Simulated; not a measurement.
# Pd5ZnSe, PBE: a self-consistent calculation at fixed positions

Program: an electronic-structure code (development build), plane waves with its own PAW datasets. The cell is strained, with displaced atoms. It was generated, and needn't be a real material.

## Input

Lengths are in Å, energies in eV and positions fractional. Keys for the starting density, mixing and convergence are left out.

```yaml
crystal:
  lattice:
    - [3.991671, 0.113919, 0.113225]
    - [0.113919, 3.923045, -0.097919]
    - [0.198864, -0.171981, 6.756993]
  atoms:
    - { symbol: Pd, position: [0.478542, 0.000379, 0.725006] }
    - { symbol: Pd, position: [0.01894, 0.509638, 0.730398] }
    - { symbol: Pd, position: [0.495333, 0.026186, 0.270889] }
    - { symbol: Pd, position: [0.999658, 0.463908, 0.269212] }
    - { symbol: Pd, position: [0.980961, 0.995957, 0.00504] }
    - { symbol: Zn, position: [0.522433, 0.466486, 0.998952] }
    - { symbol: Se, position: [0.011887, 0.032286, 0.503453] }
kpoints:
  mp_grid: { grid: [5, 5, 3], shift: [0.0, 0.5, 0.5] }
magnetization:
  spin_polarized: false
scf:
  occupations: { method: fermi_dirac }
  lower_state_search: "off"
hamiltonian:
  pseudopotentials: { kind: paw }
  xc: pbe
basis:
  ecutwfc: 420
```

## Result

- Free energy: -43653.4726 eV per cell, -6236.2104 eV per atom (its zero depends on the PAW datasets)
- Energy extrapolated to zero smearing: -43653.4324 eV per cell
- Valence electrons: 118
- k-points at the start of the run: 38
- Spin: not polarised

Electrons near each atom are the smooth valence density's integral over a sphere (radii in Å: Pd 1.40, Zn 1.40, Se 1.40). The spheres may overlap, only waves up to 11 Å⁻¹ are summed, and the values aren't ionic charges.

| Atom | Electrons |
|---|---|
| Pd 1 | 17.47 |
| Pd 2 | 17.52 |
| Pd 3 | 17.51 |
| Pd 4 | 17.54 |
| Pd 5 | 17.51 |
| Zn 6 | 11.46 |
| Se 7 | 15.53 |

Long-wave Fourier components of the smooth valence density, as its integral over the cell times exp(-iG·r), in electrons:

| h k l | d, Å | Re | Im |
|---|---|---|---|
| 0 0 1 | 6.742 | 4.17 | -0.20 |
| 1 0 0 | 3.981 | 16.8 | -1.83 |
| 0 1 0 | 3.914 | 16.8 | -8.75 |
| 1 0 1 | 3.522 | -4.36 | 4.09 |
| 0 1 -1 | 3.466 | -2.38 | 1.72 |
| 0 0 2 | 3.371 | -15.7 | -1.87 |
| 1 0 -1 | 3.341 | -10.1 | 4.26 |
| 0 1 1 | 3.310 | -13.4 | 0.89 |
| 1 1 0 | 2.878 | -14.9 | -1.23 |
| 1 -1 0 | 2.711 | -14.0 | -0.96 |
| 1 0 2 | 2.652 | 11.6 | 3.73 |
| 1 1 1 | 2.651 | 12.7 | 4.73 |
| 1 1 -1 | 2.643 | 15.3 | 5.00 |
| 0 1 -2 | 2.624 | 11.4 | 1.62 |

This state isn't known to be the ground state.
